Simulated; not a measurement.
# Ba6As4, HSE06: a self-consistent calculation at fixed positions

Program: an electronic-structure code (development build), plane waves with its own PAW datasets. The cell is a known structure type with other elements put in, at an estimated volume. It was generated, and needn't be a real material.

## Input

Lengths are in Å, energies in eV and positions fractional. Keys for the starting density, mixing and convergence are left out.

```yaml
crystal:
  lattice:
    - [7.447257, 0.0, 0.0]
    - [0.0, 7.447257, 0.0]
    - [0.0, 0.0, 7.447257]
  atoms:
    - { symbol: Ba, position: [0.0, 0.5, 0.5] }
    - { symbol: Ba, position: [0.0, 0.5, 0.0] }
    - { symbol: Ba, position: [0.5, 0.0, 0.5] }
    - { symbol: Ba, position: [0.0, 0.0, 0.5] }
    - { symbol: Ba, position: [0.5, 0.0, 0.0] }
    - { symbol: Ba, position: [0.5, 0.5, 0.0] }
    - { symbol: As, position: [0.25, 0.25, 0.25] }
    - { symbol: As, position: [0.25, 0.75, 0.75] }
    - { symbol: As, position: [0.75, 0.75, 0.25] }
    - { symbol: As, position: [0.75, 0.25, 0.75] }
kpoints:
  mp_grid: { grid: [1, 1, 1], shift: [0, 0, 0] }
magnetization:
  spin_polarized: false
scf:
  occupations: { method: fermi_dirac }
hamiltonian:
  pseudopotentials: { kind: paw }
  xc: hse06
basis:
  ecutwfc: 420
```

## Result

The hybrid ran on the mesh above. Its free energy and density were then corrected to a 3×3×3 mesh, by adding the change that a PBE run showed between the two meshes.

- Free energy: -55164.8841 eV per cell, -5516.4884 eV per atom (its zero depends on the PAW datasets)
- Valence electrons: 120
- k-points at the start of the run: 1
- Spin: not polarised

Electrons near each atom are the smooth valence density's integral over a sphere (radii in Å: Ba 1.40, As 1.40). The spheres may overlap, only waves up to 11 Å⁻¹ are summed, and the values aren't ionic charges.

| Atom | Electrons |
|---|---|
| Ba 1 | 7.40 |
| Ba 2 | 7.40 |
| Ba 3 | 7.40 |
| Ba 4 | 7.40 |
| Ba 5 | 7.40 |
| Ba 6 | 7.40 |
| As 7 | 14.10 |
| As 8 | 14.10 |
| As 9 | 14.10 |
| As 10 | 14.10 |

Long-wave Fourier components of the smooth valence density, as its integral over the cell times exp(-iG·r), in electrons:

| h k l | d, Å | Re | Im |
|---|---|---|---|
| 0 1 1 | 5.266 | -13.1 | 0.00 |
| 0 1 -1 | 5.266 | -13.1 | 0.00 |
| 1 0 1 | 5.266 | -13.1 | 0.00 |
| 1 0 -1 | 5.266 | -13.1 | 0.00 |
| 1 1 0 | 5.266 | -13.1 | 0.00 |
| 1 -1 0 | 5.266 | -13.1 | 0.00 |
| 1 1 1 | 4.300 | 0.00 | 49.9 |
| 1 1 -1 | 4.300 | 0.00 | -49.9 |
| 1 -1 1 | 4.300 | 0.00 | -49.9 |
| 1 -1 -1 | 4.300 | 0.00 | 49.9 |
| 0 0 2 | 3.724 | -17.5 | 0.00 |
| 0 2 0 | 3.724 | -17.5 | 0.00 |
| 2 0 0 | 3.724 | -17.5 | 0.00 |
| 1 1 2 | 3.040 | -6.96 | 0.00 |

This state isn't known to be the ground state.
